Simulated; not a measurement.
# Si10S6Hf6Zr4O4, a composed functional: a self-consistent calculation at fixed positions

Program: an electronic-structure code (development build), plane waves with its own PAW datasets. The cell is a stack of two films. It was generated, and needn't be a real material.

## Input

Lengths are in Å, energies in eV and positions fractional. Keys for the starting density, mixing and convergence are left out.

```yaml
crystal:
  lattice:
    - [7.935685, -0.000562, 0.001249]
    - [-0.000248, 3.50854, -0.000565]
    - [0.002905, -0.002974, 18.463529]
  atoms:
    - { symbol: Si, position: [0.828464, 0.462582, 0.048654] }
    - { symbol: Si, position: [0.8209, 0.483681, 0.241447] }
    - { symbol: Si, position: [0.828909, 0.470501, 0.427829] }
    - { symbol: Si, position: [0.826766, 0.973565, 0.143197] }
    - { symbol: Si, position: [0.828671, 0.944443, 0.332541] }
    - { symbol: Si, position: [0.826247, 0.961174, 0.52626] }
    - { symbol: S, position: [0.436413, 0.465238, 0.141075] }
    - { symbol: S, position: [0.436779, 0.457269, 0.335692] }
    - { symbol: S, position: [0.43504, 0.449913, 0.526528] }
    - { symbol: S, position: [0.21224, 0.983409, 0.047024] }
    - { symbol: S, position: [0.209862, 0.970785, 0.238899] }
    - { symbol: S, position: [0.207478, 0.979999, 0.425846] }
    - { symbol: Hf, position: [0.106106, 0.466371, 0.14237] }
    - { symbol: Hf, position: [0.091801, 0.469216, 0.33541] }
    - { symbol: Hf, position: [0.101946, 0.462646, 0.528688] }
    - { symbol: Hf, position: [0.551515, 0.973692, 0.047561] }
    - { symbol: Hf, position: [0.568934, 0.958126, 0.240189] }
    - { symbol: Hf, position: [0.561568, 0.948726, 0.429794] }
    - { symbol: Zr, position: [0.676697, 0.662482, 0.641172] }
    - { symbol: Zr, position: [0.668699, 0.676593, 0.825264] }
    - { symbol: Zr, position: [0.135587, 0.187942, 0.734442] }
    - { symbol: Zr, position: [0.130224, 0.172329, 0.91721] }
    - { symbol: O, position: [0.025509, 0.666283, 0.634967] }
    - { symbol: O, position: [0.025316, 0.645653, 0.830901] }
    - { symbol: O, position: [0.780034, 0.175044, 0.728499] }
    - { symbol: O, position: [0.767325, 0.170758, 0.921731] }
    - { symbol: Si, position: [0.389412, 0.652491, 0.732625] }
    - { symbol: Si, position: [0.39112, 0.675042, 0.921536] }
    - { symbol: Si, position: [0.399594, 0.182975, 0.636363] }
    - { symbol: Si, position: [0.399187, 0.149099, 0.821713] }
kpoints:
  mp_grid: { grid: [3, 5, 1], shift: [0.0, 0.0, 0.0] }
magnetization:
  spin_polarized: false
scf:
  occupations: { method: fermi_dirac }
  lower_state_search: "off"
hamiltonian:
  pseudopotentials: { kind: paw }
  xc: { exchange: r2scan, correlation: pbesol }
basis:
  ecutwfc: 500
```

## Result

- Free energy: -125446.4107 eV per cell, -4181.5470 eV per atom (its zero depends on the PAW datasets)
- Energy extrapolated to zero smearing: -125446.3056 eV per cell
- Valence electrons: 304
- k-points at the start of the run: 8
- Spin: not polarised

Electrons near each atom are the smooth valence density's integral over a sphere (radii in Å: Si 1.40, S 1.32, Hf 1.40, Zr 1.40, O 0.95). The spheres may overlap, only waves up to 11 Å⁻¹ are summed, and the values aren't ionic charges.

| Atom | Electrons |
|---|---|
| Si 1 | 3.32 |
| Si 2 | 3.82 |
| Si 3 | 3.73 |
| Si 4 | 3.72 |
| Si 5 | 3.89 |
| Si 6 | 3.55 |
| S 7 | 5.58 |
| S 8 | 5.56 |
| S 9 | 5.58 |
| S 10 | 5.56 |
| S 11 | 5.57 |
| S 12 | 5.59 |
| Hf 13 | 24.00 |
| Hf 14 | 24.08 |
| Hf 15 | 23.85 |
| Hf 16 | 23.83 |
| Hf 17 | 24.03 |
| Hf 18 | 23.99 |
| Zr 19 | 9.80 |
| Zr 20 | 9.69 |
| Zr 21 | 9.82 |
| Zr 22 | 9.81 |
| O 23 | 5.58 |
| O 24 | 5.54 |
| O 25 | 5.54 |
| O 26 | 5.47 |
| Si 27 | 3.87 |
| Si 28 | 3.50 |
| Si 29 | 3.60 |
| Si 30 | 3.81 |

Long-wave Fourier components of the smooth valence density, as its integral over the cell times exp(-iG·r), in electrons:

| h k l | d, Å | Re | Im |
|---|---|---|---|
| 0 0 1 | 18.463 | -14.1 | -45.3 |
| 0 0 2 | 9.232 | -0.46 | -2.45 |
| 1 0 0 | 7.936 | -3.15 | -15.0 |
| 1 0 1 | 7.292 | -24.0 | 19.8 |
| 1 0 -1 | 7.290 | -2.47 | -8.22 |
| 0 0 3 | 6.154 | -12.5 | -15.3 |
| 1 0 2 | 6.019 | -11.9 | -9.12 |
| 1 0 -2 | 6.017 | -2.39 | -1.48 |
| 1 0 3 | 4.864 | -11.4 | 26.9 |
| 1 0 -3 | 4.863 | -13.0 | -5.48 |
| 0 0 4 | 4.616 | -1.36 | -9.93 |
| 1 0 4 | 3.990 | -39.0 | -5.99 |
| 1 0 -4 | 3.990 | -17.2 | 23.2 |
| 2 0 0 | 3.968 | 45.1 | -107 |

This state isn't known to be the ground state.
